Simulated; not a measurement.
# Ni2Ti2O6, PBE +U: a self-consistent calculation at fixed positions

Program: an electronic-structure code (development build), plane waves with its own PAW datasets. The cell matches entry 1010026 of the Crystallography Open Database, at 1.004 times its volume per atom.

## Input

Lengths are in Å, energies in eV and positions fractional. Keys for the starting density, mixing and convergence are left out.

```yaml
crystal:
  lattice:
    - [5.45685402, 0.0, 0.0]
    - [3.11976855, 4.47708339, 0.0]
    - [3.11976855, 1.62855553, 4.17037816]
  atoms:
    - { symbol: Ni, position: [0.353, 0.353, 0.353] }
    - { symbol: Ni, position: [0.647, 0.647, 0.647] }
    - { symbol: Ti, position: [0.142, 0.142, 0.142] }
    - { symbol: Ti, position: [0.858, 0.858, 0.858] }
    - { symbol: O, position: [0.555, 0.945, 0.25] }
    - { symbol: O, position: [0.25, 0.555, 0.945] }
    - { symbol: O, position: [0.945, 0.25, 0.555] }
    - { symbol: O, position: [0.445, 0.055, 0.75] }
    - { symbol: O, position: [0.75, 0.445, 0.055] }
    - { symbol: O, position: [0.055, 0.75, 0.445] }
kpoints:
  mp_grid: { grid: [4, 4, 4], shift: [0.0, 0.0, 0.0] }
magnetization:
  spin_polarized: true
scf:
  occupations: { method: fermi_dirac }
hamiltonian:
  pseudopotentials: { kind: paw }
  xc: pbe
  hubbard:
    projectors: all-electron-ortho-atomic
    sites:
      - { species: Ni, l: d, u_eff: 5.3 }
      - { species: Ti, l: d, u_eff: 4.24 }
basis:
  ecutwfc: 420
```

## Result

- Free energy: -20079.6572 eV per cell, -2007.9657 eV per atom (its zero depends on the PAW datasets)
- Energy extrapolated to zero smearing: -20079.6572 eV per cell
- Valence electrons: 96
- k-points at the start of the run: 14
- Spin: collinear
- Total spin moment of the cell: about 4.0 μB

Electrons near each atom are the smooth valence density's integral over a sphere (radii in Å: Ni 1.38, Ti 1.40, O 0.95). The spheres may overlap, only waves up to 11 Å⁻¹ are summed, and the values aren't ionic charges. The spin moments are the program's own, from other spheres that don't overlap.

| Atom | Electrons | Spin moment, μB |
|---|---|---|
| Ni 1 | 17.86 | 1.65 |
| Ni 2 | 17.86 | 1.65 |
| Ti 3 | 11.47 | 0.08 |
| Ti 4 | 11.47 | 0.08 |
| O 5 | 5.75 | 0.05 |
| O 6 | 5.75 | 0.05 |
| O 7 | 5.75 | 0.05 |
| O 8 | 5.75 | 0.05 |
| O 9 | 5.75 | 0.05 |
| O 10 | 5.75 | 0.05 |

Long-wave Fourier components of the smooth valence density, as its integral over the cell times exp(-iG·r), in electrons:

| h k l | d, Å | Re | Im |
|---|---|---|---|
| 1 1 1 | 4.612 | 12.6 | 0.00 |
| 0 1 0 | 4.170 | -7.37 | 0.00 |
| 0 0 1 | 4.170 | -7.37 | 0.00 |
| 1 0 0 | 4.170 | -7.37 | 0.00 |
| 0 1 1 | 3.697 | -14.6 | 0.00 |
| 1 0 1 | 3.697 | -14.6 | 0.00 |
| 1 1 0 | 3.697 | -14.6 | 0.00 |
| 1 2 1 | 2.713 | -30.9 | 0.00 |
| 1 1 2 | 2.713 | -30.9 | 0.00 |
| 2 1 1 | 2.713 | -30.9 | 0.00 |
| 0 1 -1 | 2.525 | 25.4 | 0.00 |
| 1 0 -1 | 2.525 | 25.4 | 0.00 |
| 1 -1 0 | 2.525 | 25.4 | 0.00 |
| 1 2 2 | 2.339 | -0.66 | 0.00 |

This state isn't known to be the ground state.
